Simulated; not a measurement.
# Sb4Pd2Nd2, a composed functional: a self-consistent calculation at fixed positions

Program: an electronic-structure code (development build), plane waves with its own PAW datasets. The cell is disordered. It was generated, and needn't be a real material.

## Input

Lengths are in Å, energies in eV and positions fractional. Keys for the starting density, mixing and convergence are left out.

```yaml
crystal:
  lattice:
    - [5.349308, -0.748124, 0.570713]
    - [-0.466143, 5.927382, 1.467139]
    - [-0.438603, 0.283148, 6.835745]
  atoms:
    - { symbol: Sb, position: [0.641136, 0.310792, 0.982432] }
    - { symbol: Sb, position: [0.3768, 0.559127, 0.339612] }
    - { symbol: Pd, position: [0.184739, 0.503275, 0.953075] }
    - { symbol: Pd, position: [0.175929, 0.010664, 0.134616] }
    - { symbol: Nd, position: [0.405235, 0.057943, 0.634165] }
    - { symbol: Nd, position: [0.886485, 0.653336, 0.548029] }
    - { symbol: Sb, position: [0.92501, 0.246524, 0.349165] }
    - { symbol: Sb, position: [0.712549, 0.844864, 0.005799] }
kpoints:
  mp_grid: { grid: [4, 3, 3], shift: [0.5, 0.5, 0.0] }
magnetization:
  spin_polarized: false
scf:
  occupations: { method: gaussian, width: 0.1249 }
  lower_state_search: "off"
hamiltonian:
  pseudopotentials: { kind: paw }
  xc: { exchange: { b88: 0.24, slater: 0.76 }, correlation: lda }
basis:
  ecutwfc: 420
```

## Result

- Free energy: -53767.6122 eV per cell, -6720.9515 eV per atom (its zero depends on the PAW datasets)
- Energy extrapolated to zero smearing: -53767.3603 eV per cell
- Valence electrons: 124
- k-points at the start of the run: 18
- Spin: not polarised

Electrons near each atom are the smooth valence density's integral over a sphere (radii in Å: Sb 1.40, Pd 1.40, Nd 1.40). The spheres may overlap, only waves up to 11 Å⁻¹ are summed, and the values aren't ionic charges.

| Atom | Electrons |
|---|---|
| Sb 1 | 13.15 |
| Sb 2 | 13.22 |
| Pd 3 | 17.14 |
| Pd 4 | 17.20 |
| Nd 5 | 11.52 |
| Nd 6 | 11.55 |
| Sb 7 | 13.22 |
| Sb 8 | 13.12 |

Long-wave Fourier components of the smooth valence density, as its integral over the cell times exp(-iG·r), in electrons:

| h k l | d, Å | Re | Im |
|---|---|---|---|
| 0 0 1 | 6.545 | 19.2 | -16.2 |
| 0 1 0 | 5.752 | -5.24 | -5.00 |
| 1 0 0 | 5.316 | 3.94 | -8.62 |
| 0 1 1 | 5.139 | -2.20 | -4.36 |
| 1 -1 0 | 4.368 | -1.21 | 2.71 |
| 1 0 1 | 4.329 | -9.92 | -11.7 |
| 1 0 -1 | 3.950 | 3.85 | 5.73 |
| 1 -1 -1 | 3.910 | -8.56 | 15.9 |
| 0 1 -1 | 3.800 | 6.97 | 0.57 |
| 1 1 0 | 3.562 | -0.83 | 1.90 |
| 1 1 1 | 3.512 | -12.6 | -11.0 |
| 1 -1 1 | 3.408 | 14.6 | -6.28 |
| 0 1 2 | 3.293 | -2.24 | -26.5 |
| 0 0 2 | 3.273 | 25.6 | 2.48 |

This state isn't known to be the ground state.
